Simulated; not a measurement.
# Se8Al3Li4, PBE: a self-consistent calculation at fixed positions

Program: an electronic-structure code (development build), plane waves with its own PAW datasets. The cell is a crystal's, with a point defect. It was generated, and needn't be a real material.

## Input

Lengths are in Å, energies in eV and positions fractional. Keys for the starting density, mixing and convergence are left out.

```yaml
crystal:
  lattice:
    - [6.801858, -0.029361, 0.069799]
    - [-0.035571, 8.255324, 0.041906]
    - [0.066738, 0.033073, 6.737581]
  atoms:
    - { symbol: Se, position: [0.040944, 0.12565, 0.612764] }
    - { symbol: Se, position: [0.922441, 0.885522, 0.128844] }
    - { symbol: Se, position: [0.426489, 0.638606, 0.128313] }
    - { symbol: Se, position: [0.602083, 0.363904, 0.641991] }
    - { symbol: Se, position: [0.425866, 0.139245, 0.143493] }
    - { symbol: Se, position: [0.580783, 0.905132, 0.613335] }
    - { symbol: Se, position: [0.087916, 0.632396, 0.619487] }
    - { symbol: Se, position: [0.920663, 0.355257, 0.117947] }
    - { symbol: Al, position: [0.066026, 0.124755, 0.988142] }
    - { symbol: Al, position: [0.942835, 0.863584, 0.490222] }
    - { symbol: Al, position: [0.421899, 0.639779, 0.511362] }
    - { symbol: Li, position: [0.123517, 0.608615, 0.001879] }
    - { symbol: Li, position: [0.90696, 0.386546, 0.511075] }
    - { symbol: Li, position: [0.382281, 0.102247, 0.489727] }
    - { symbol: Li, position: [0.602941, 0.872882, 0.024437] }
kpoints:
  mp_grid: { grid: [3, 2, 3], shift: [0.5, 0.5, 0.5] }
magnetization:
  spin_polarized: false
scf:
  occupations: { method: fermi_dirac }
  lower_state_search: "off"
hamiltonian:
  pseudopotentials: { kind: paw }
  xc: pbe
basis:
  ecutwfc: 420
```

## Result

- Free energy: -46193.9686 eV per cell, -3079.5979 eV per atom (its zero depends on the PAW datasets)
- Energy extrapolated to zero smearing: -46193.7973 eV per cell
- Valence electrons: 149
- k-points at the start of the run: 9
- Spin: not polarised

Electrons near each atom are the smooth valence density's integral over a sphere (radii in Å: Se 1.40, Al 1.40, Li 1.40). The spheres may overlap, only waves up to 11 Å⁻¹ are summed, and the values aren't ionic charges.

| Atom | Electrons |
|---|---|
| Se 1 | 15.11 |
| Se 2 | 15.14 |
| Se 3 | 14.93 |
| Se 4 | 14.80 |
| Se 5 | 14.78 |
| Se 6 | 15.03 |
| Se 7 | 15.19 |
| Se 8 | 14.93 |
| Al 9 | 2.11 |
| Al 10 | 2.15 |
| Al 11 | 1.95 |
| Li 12 | 2.86 |
| Li 13 | 3.04 |
| Li 14 | 3.03 |
| Li 15 | 2.94 |

Long-wave Fourier components of the smooth valence density, as its integral over the cell times exp(-iG·r), in electrons:

| h k l | d, Å | Re | Im |
|---|---|---|---|
| 0 1 0 | 8.255 | 6.69 | -2.37 |
| 1 0 0 | 6.801 | 3.64 | 3.61 |
| 0 0 1 | 6.736 | -4.02 | -2.37 |
| 1 -1 0 | 5.272 | -7.97 | 6.14 |
| 0 1 1 | 5.245 | -1.19 | -0.21 |
| 1 1 0 | 5.226 | 3.85 | 1.45 |
| 0 1 -1 | 5.193 | -3.97 | 4.74 |
| 1 0 1 | 4.835 | -4.24 | 0.76 |
| 1 0 -1 | 4.738 | 2.98 | -3.60 |
| 1 1 1 | 4.174 | -1.47 | 2.61 |
| 1 -1 1 | 4.170 | 6.02 | -1.63 |
| 1 -1 -1 | 4.133 | 3.28 | 8.95 |
| 0 2 0 | 4.127 | -3.34 | -2.07 |
| 1 1 -1 | 4.086 | 2.52 | -3.82 |

This state isn't known to be the ground state.
